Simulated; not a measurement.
# Ni2F4, LDA +U: a self-consistent calculation at fixed positions

Program: an electronic-structure code (development build), plane waves with its own PAW datasets. The cell is a known structure type with other elements put in, then strained and with its atoms displaced. It was generated, and needn't be a real material.

## Input

Lengths are in Å, energies in eV and positions fractional. Keys for the starting density, mixing and convergence are left out.

```yaml
crystal:
  lattice:
    - [3.253842, -0.014281, -0.112658]
    - [-0.019719, 4.484779, 0.005742]
    - [0.373273, 0.003445, 4.065372]
  atoms:
    - { symbol: Ni, position: [0.972811, 0.02745, 0.946649], spin: 2, spin_axis: [0.51708, -0.00119, 0.85594] }
    - { symbol: Ni, position: [0.559705, 0.515708, 0.524766], spin: 2, spin_axis: [0.37377, -0.00278, -0.92752] }
    - { symbol: F, position: [0.980803, 0.311416, 0.35303] }
    - { symbol: F, position: [0.503306, 0.79985, 0.211886] }
    - { symbol: F, position: [0.110868, 0.748826, 0.671785] }
    - { symbol: F, position: [0.476251, 0.224193, 0.824073] }
kpoints:
  mp_grid: { grid: [6, 4, 5], shift: [0.5, 0.5, 0.0] }
magnetization:
  noncollinear: true
  spin_orbit: false
scf:
  occupations: { method: fermi_dirac }
hamiltonian:
  pseudopotentials: { kind: paw }
  xc: lda
  hubbard:
    projectors: all-electron-ortho-atomic
    sites: [{ species: Ni, l: d, u: 3.62, j: 0.92 }]
basis:
  ecutwfc: 420
```

## Result

- Free energy: -14717.9330 eV per cell, -2452.9888 eV per atom (its zero depends on the PAW datasets)
- Energy extrapolated to zero smearing: -14717.9330 eV per cell
- Valence electrons: 64
- k-points at the start of the run: 120
- Spin: spinor wavefunctions
- Total spin moment of the cell: about (0.0, 0.0, 0.0) μB

Electrons near each atom are the smooth valence density's integral over a sphere (radii in Å: Ni 1.38, F 0.96). The spheres may overlap, only waves up to 11 Å⁻¹ are summed, and the values aren't ionic charges. The spin moments are the program's own, under a smooth weight round each atom that overlaps its neighbours', so an atom can show some of a neighbour's spin and they needn't add up to the total.

| Atom | Electrons | Spin moment (x, y, z), μB |
|---|---|---|
| Ni 1 | 18.17 | 0.16, 0.00, 1.65 |
| Ni 2 | 18.70 | -0.16, 0.00, -1.63 |
| F 3 | 6.77 | -0.02, 0.00, -0.17 |
| F 4 | 6.73 | 0.00, 0.00, -0.03 |
| F 5 | 6.83 | 0.00, 0.00, 0.02 |
| F 6 | 6.81 | 0.01, 0.00, 0.07 |

Eigenvalues of the Hubbard occupation matrices (spin and orbital together):

- Ni 1 3d: 0.13 0.18 0.99 0.99 0.99 1.00 1.00 1.00 1.00 1.00
- Ni 2 3d: 0.12 0.20 0.98 0.99 0.99 0.99 1.00 1.00 1.00 1.00

Long-wave Fourier components of the smooth valence density, as its integral over the cell times exp(-iG·r), in electrons:

| h k l | d, Å | Re | Im |
|---|---|---|---|
| 0 1 0 | 4.485 | 0.38 | -0.85 |
| 0 0 1 | 4.076 | -3.06 | 7.23 |
| 1 0 0 | 3.250 | -0.54 | 3.79 |
| 0 1 1 | 3.020 | 29.3 | -1.12 |
| 0 1 -1 | 3.013 | 26.1 | -7.20 |
| 1 -1 0 | 2.643 | 16.8 | 1.17 |
| 1 1 0 | 2.621 | 22.4 | -6.69 |
| 1 0 1 | 2.615 | 17.6 | 0.43 |
| 1 0 -1 | 2.474 | 12.0 | -3.70 |
| 1 -1 1 | 2.265 | 15.2 | 10.7 |
| 1 1 1 | 2.253 | -14.4 | 16.1 |
| 0 2 0 | 2.242 | 6.52 | -1.90 |
| 1 -1 -1 | 2.173 | -11.4 | -0.60 |
| 1 1 -1 | 2.159 | 12.2 | -1.88 |

This state isn't known to be the ground state.
